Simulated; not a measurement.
# YbHg2, PBE: a self-consistent calculation at fixed positions

Program: an electronic-structure code (development build), plane waves with its own PAW datasets. The cell is a known structure type with other elements put in, then strained and with its atoms displaced. It was generated, and needn't be a real material.

## Input

Lengths are in Å, energies in eV and positions fractional. Keys for the starting density, mixing and convergence are left out.

```yaml
crystal:
  lattice:
    - [4.999428, 0.036825, -0.008994]
    - [-2.467822, 4.284732, 0.015589]
    - [-0.005822, 0.008291, 3.246681]
  atoms:
    - { symbol: Yb, position: [0.027177, 0.017052, 0.047895] }
    - { symbol: Hg, position: [0.350729, 0.67573, 0.500626] }
    - { symbol: Hg, position: [0.6739, 0.337375, 0.532144] }
kpoints:
  mp_grid: { grid: [4, 4, 6], shift: [0.5, 0.0, 0.5] }
magnetization:
  spin_polarized: true
scf:
  occupations: { method: fermi_dirac }
hamiltonian:
  pseudopotentials: { kind: paw }
  xc: pbe
basis:
  ecutwfc: 420
```

## Result

- Free energy: -41423.1240 eV per cell, -13807.7080 eV per atom (its zero depends on the PAW datasets)
- Energy extrapolated to zero smearing: -41423.0697 eV per cell
- Valence electrons: 64
- k-points at the start of the run: 48
- Spin: collinear, with every site's spin moment under 0.01 μB

Electrons near each atom are the smooth valence density's integral over a sphere (radii in Å: Yb 1.40, Hg 1.40). The spheres may overlap, only waves up to 11 Å⁻¹ are summed, and the values aren't ionic charges.

| Atom | Electrons |
|---|---|
| Yb 1 | 22.04 |
| Hg 2 | 18.68 |
| Hg 3 | 18.67 |

Long-wave Fourier components of the smooth valence density, as the integral over the cell of the density times exp(-iG·r), in electrons:

| h k l | d, Å | Re | Im |
|---|---|---|---|
| 1 0 0 | 4.351 | 2.64 | -2.04 |
| 0 1 0 | 4.303 | 4.07 | -1.46 |
| 1 -1 0 | 4.295 | 4.14 | -0.69 |
| 0 0 1 | 3.247 | -9.99 | -2.37 |
| 1 0 -1 | 2.603 | 28.2 | 2.29 |
| 1 0 1 | 2.601 | 22.8 | -8.53 |
| 0 1 1 | 2.598 | 26.0 | -7.73 |
| 1 -1 -1 | 2.597 | 23.2 | 4.10 |
| 0 1 -1 | 2.585 | 23.2 | 3.41 |
| 1 -1 1 | 2.583 | 26.1 | -7.03 |
| 1 1 0 | 2.504 | 34.7 | -6.46 |
| 2 -1 0 | 2.499 | 34.8 | -5.73 |
| 1 -2 0 | 2.472 | 35.0 | 0.73 |
| 2 0 0 | 2.175 | 4.56 | -3.16 |

This state isn't known to be the ground state.
